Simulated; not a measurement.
# B4Fe2Ti4, r2SCAN: a self-consistent calculation at fixed positions

Program: an electronic-structure code (development build), plane waves with its own PAW datasets. The cell is a known structure type with other elements put in, at an estimated volume. It was generated, and needn't be a real material.

## Input

Lengths are in Å, energies in eV and positions fractional. Keys for the starting density, mixing and convergence are left out.

```yaml
crystal:
  lattice:
    - [5.648055, 0.0, 0.0]
    - [0.0, 5.648055, 0.0]
    - [0.0, 0.0, 3.138691]
  atoms:
    - { symbol: B, position: [0.394, 0.894, 0.0] }
    - { symbol: B, position: [0.106, 0.394, 0.0] }
    - { symbol: B, position: [0.606, 0.106, 0.0] }
    - { symbol: B, position: [0.894, 0.606, 0.0] }
    - { symbol: Fe, position: [0.0, 0.0, 0.0] }
    - { symbol: Fe, position: [0.5, 0.5, 0.0] }
    - { symbol: Ti, position: [0.183, 0.683, 0.5] }
    - { symbol: Ti, position: [0.317, 0.183, 0.5] }
    - { symbol: Ti, position: [0.817, 0.317, 0.5] }
    - { symbol: Ti, position: [0.683, 0.817, 0.5] }
kpoints:
  mp_grid: { grid: [3, 3, 6], shift: [0.0, 0.0, 0.5] }
magnetization:
  spin_polarized: false
scf:
  occupations: { method: fermi_dirac, width: 0.0133 }
  lower_state_search: "off"
hamiltonian:
  pseudopotentials: { kind: paw }
  xc: r2scan
basis:
  ecutwfc: 500
```

## Result

- Free energy: -19622.8063 eV per cell, -1962.2806 eV per atom (its zero depends on the PAW datasets)
- Energy extrapolated to zero smearing: -19622.8036 eV per cell
- Valence electrons: 92
- k-points at the start of the run: 9
- Spin: not polarised

Electrons near each atom are the smooth valence density's integral over a sphere (radii in Å: B 1.15, Fe 1.40, Ti 1.40). The spheres may overlap, only waves up to 11 Å⁻¹ are summed, and the values aren't ionic charges.

| Atom | Electrons |
|---|---|
| B 1 | 3.28 |
| B 2 | 3.28 |
| B 3 | 3.28 |
| B 4 | 3.28 |
| Fe 5 | 16.22 |
| Fe 6 | 16.22 |
| Ti 7 | 11.47 |
| Ti 8 | 11.47 |
| Ti 9 | 11.47 |
| Ti 10 | 11.47 |

Long-wave Fourier components of the smooth valence density, as its integral over the cell times exp(-iG·r), in electrons:

| h k l | d, Å | Re | Im |
|---|---|---|---|
| 1 1 0 | 3.994 | 15.4 | 0.00 |
| 1 -1 0 | 3.994 | 15.4 | 0.00 |
| 0 0 1 | 3.139 | -0.71 | 0.00 |
| 0 2 0 | 2.824 | 4.90 | 0.00 |
| 2 0 0 | 2.824 | 4.90 | 0.00 |
| 1 2 0 | 2.526 | -14.4 | 0.00 |
| 1 -2 0 | 2.526 | 14.4 | 0.00 |
| 2 1 0 | 2.526 | 14.4 | 0.00 |
| 2 -1 0 | 2.526 | -14.4 | 0.00 |
| 1 1 1 | 2.468 | 21.8 | 0.00 |
| 1 1 -1 | 2.468 | 21.8 | 0.00 |
| 1 -1 1 | 2.468 | 21.8 | 0.00 |
| 1 -1 -1 | 2.468 | 21.8 | 0.00 |
| 0 2 1 | 2.099 | 31.6 | 0.00 |

This state isn't known to be the ground state.
